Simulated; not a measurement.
# SiCs2O6, PBE0: a self-consistent calculation at fixed positions

Program: an electronic-structure code (development build), plane waves with its own PAW datasets. The cell is a known structure type with other elements put in, at an estimated volume. It was generated, and needn't be a real material.

## Input

Lengths are in Å, energies in eV and positions fractional. Keys for the starting density, mixing and convergence are left out.

```yaml
crystal:
  lattice:
    - [0.0, 4.243231, 4.243231]
    - [4.243231, 0.0, 4.243231]
    - [4.243231, 4.243231, 0.0]
  atoms:
    - { symbol: Si, position: [0.0, 0.0, 0.0] }
    - { symbol: Cs, position: [0.25, 0.25, 0.25] }
    - { symbol: Cs, position: [0.75, 0.75, 0.75] }
    - { symbol: O, position: [0.79, 0.21, 0.21] }
    - { symbol: O, position: [0.21, 0.79, 0.21] }
    - { symbol: O, position: [0.21, 0.79, 0.79] }
    - { symbol: O, position: [0.79, 0.21, 0.79] }
    - { symbol: O, position: [0.21, 0.21, 0.79] }
    - { symbol: O, position: [0.79, 0.79, 0.21] }
kpoints:
  mp_grid: { grid: [2, 2, 2], shift: [0, 0, 0] }
magnetization:
  spin_polarized: false
scf:
  occupations: { method: fermi_dirac, width: 0.0168 }
hamiltonian:
  pseudopotentials: { kind: paw }
  xc: pbe0
basis:
  ecutwfc: 420
```

## Result

The hybrid ran on the mesh above. Its free energy and density were then corrected to a 4×4×4 mesh, by adding the change that a PBE run showed between the two meshes.

- Free energy: -15376.1916 eV per cell, -1708.4657 eV per atom (its zero depends on the PAW datasets)
- Valence electrons: 58
- k-points at the start of the run: 3
- Spin: not polarised

Electrons near each atom are the smooth valence density's integral over a sphere (radii in Å: Si 1.40, Cs 1.40, O 0.95). The spheres may overlap, only waves up to 11 Å⁻¹ are summed, and the values aren't ionic charges.

| Atom | Electrons |
|---|---|
| Si 1 | 6.54 |
| Cs 2 | 6.73 |
| Cs 3 | 6.73 |
| O 4 | 5.46 |
| O 5 | 5.46 |
| O 6 | 5.46 |
| O 7 | 5.46 |
| O 8 | 5.46 |
| O 9 | 5.46 |

Long-wave Fourier components of the smooth valence density, as its integral over the cell times exp(-iG·r), in electrons:

| h k l | d, Å | Re | Im |
|---|---|---|---|
| 0 0 1 | 4.900 | 10.2 | 0.00 |
| 0 1 0 | 4.900 | 10.2 | 0.00 |
| 1 0 0 | 4.900 | 10.2 | 0.00 |
| 1 1 1 | 4.900 | 10.2 | 0.00 |
| 0 1 1 | 4.243 | 3.53 | 0.00 |
| 1 0 1 | 4.243 | 3.53 | 0.00 |
| 1 1 0 | 4.243 | 3.53 | 0.00 |
| 1 2 1 | 3.000 | 0.42 | 0.00 |
| 2 1 1 | 3.000 | 0.42 | 0.00 |
| 0 1 -1 | 3.000 | 0.42 | 0.00 |
| 1 0 -1 | 3.000 | 0.42 | 0.00 |
| 1 1 2 | 3.000 | 0.42 | 0.00 |
| 1 -1 0 | 3.000 | 0.42 | 0.00 |
| 0 1 2 | 2.559 | -0.88 | 0.00 |

This state isn't known to be the ground state.
